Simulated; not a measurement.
# V2As2Na2O10, r2SCAN: a self-consistent calculation at fixed positions

Program: an electronic-structure code (development build), plane waves with its own PAW datasets. The cell is a known structure type with other elements put in, then strained and with its atoms displaced. It was generated, and needn't be a real material.

## Input

Lengths are in Å, energies in eV and positions fractional. Keys for the starting density, mixing and convergence are left out.

```yaml
crystal:
  lattice:
    - [7.008036, -0.149183, 0.150493]
    - [-0.193386, 8.282069, -0.172526]
    - [-3.110924, -0.06194, 6.682323]
  atoms:
    - { symbol: V, position: [0.72847, 0.270167, 0.010664] }
    - { symbol: V, position: [0.247517, 0.759732, 0.980736] }
    - { symbol: As, position: [0.258688, 0.414575, 0.260695] }
    - { symbol: As, position: [0.749734, 0.932004, 0.766137] }
    - { symbol: Na, position: [0.265427, 0.421436, 0.734239] }
    - { symbol: Na, position: [0.738536, 0.924342, 0.265356] }
    - { symbol: O, position: [0.736706, 0.173739, 0.737117] }
    - { symbol: O, position: [0.245141, 0.672706, 0.24709] }
    - { symbol: O, position: [0.84049, 0.036332, 0.1236] }
    - { symbol: O, position: [0.138081, 0.546453, 0.875796] }
    - { symbol: O, position: [0.069042, 0.318922, 0.091074] }
    - { symbol: O, position: [0.941749, 0.847685, 0.907997] }
    - { symbol: O, position: [0.621102, 0.468276, 0.869117] }
    - { symbol: O, position: [0.346239, 0.957345, 0.153686] }
    - { symbol: O, position: [0.434601, 0.168853, 0.900109] }
    - { symbol: O, position: [0.576675, 0.680195, 0.091421] }
kpoints:
  mp_grid: { grid: [3, 2, 3], shift: [0.5, 0.5, 0.5] }
magnetization:
  spin_polarized: false
scf:
  occupations: { method: fermi_dirac }
  lower_state_search: "off"
hamiltonian:
  pseudopotentials: { kind: paw }
  xc: r2scan
basis:
  ecutwfc: 500
```

## Result

- Free energy: -24207.5103 eV per cell, -1512.9694 eV per atom (its zero depends on the PAW datasets)
- Energy extrapolated to zero smearing: -24207.3492 eV per cell
- Valence electrons: 134
- k-points at the start of the run: 9
- Spin: not polarised

Electrons near each atom are the smooth valence density's integral over a sphere (radii in Å: V 1.40, As 1.40, Na 1.40, O 0.95). The spheres may overlap, only waves up to 11 Å⁻¹ are summed, and the values aren't ionic charges.

| Atom | Electrons |
|---|---|
| V 1 | 11.93 |
| V 2 | 12.11 |
| As 3 | 14.73 |
| As 4 | 15.03 |
| Na 5 | 8.54 |
| Na 6 | 8.98 |
| O 7 | 5.47 |
| O 8 | 5.43 |
| O 9 | 5.52 |
| O 10 | 5.55 |
| O 11 | 5.80 |
| O 12 | 5.89 |
| O 13 | 5.40 |
| O 14 | 5.39 |
| O 15 | 5.37 |
| O 16 | 5.32 |

Long-wave Fourier components of the smooth valence density, as its integral over the cell times exp(-iG·r), in electrons:

| h k l | d, Å | Re | Im |
|---|---|---|---|
| 0 1 0 | 8.271 | 1.33 | -0.95 |
| 0 0 1 | 6.744 | 56.0 | 0.37 |
| 1 0 0 | 6.409 | -4.44 | -0.33 |
| 1 0 -1 | 6.012 | 19.0 | 2.21 |
| 0 1 -1 | 5.329 | -2.91 | -1.61 |
| 1 -1 0 | 5.212 | -6.72 | 36.9 |
| 0 1 1 | 5.130 | 5.50 | 4.84 |
| 1 1 0 | 4.932 | 9.33 | 41.5 |
| 1 -1 -1 | 4.907 | -27.2 | -2.78 |
| 1 1 -1 | 4.821 | 31.5 | -3.41 |
| 0 2 0 | 4.136 | 3.91 | 25.5 |
| 1 0 1 | 3.922 | -16.9 | 1.56 |
| 1 0 -2 | 3.652 | 0.64 | 1.98 |
| 1 -1 1 | 3.625 | -3.22 | -3.09 |

This state isn't known to be the ground state.
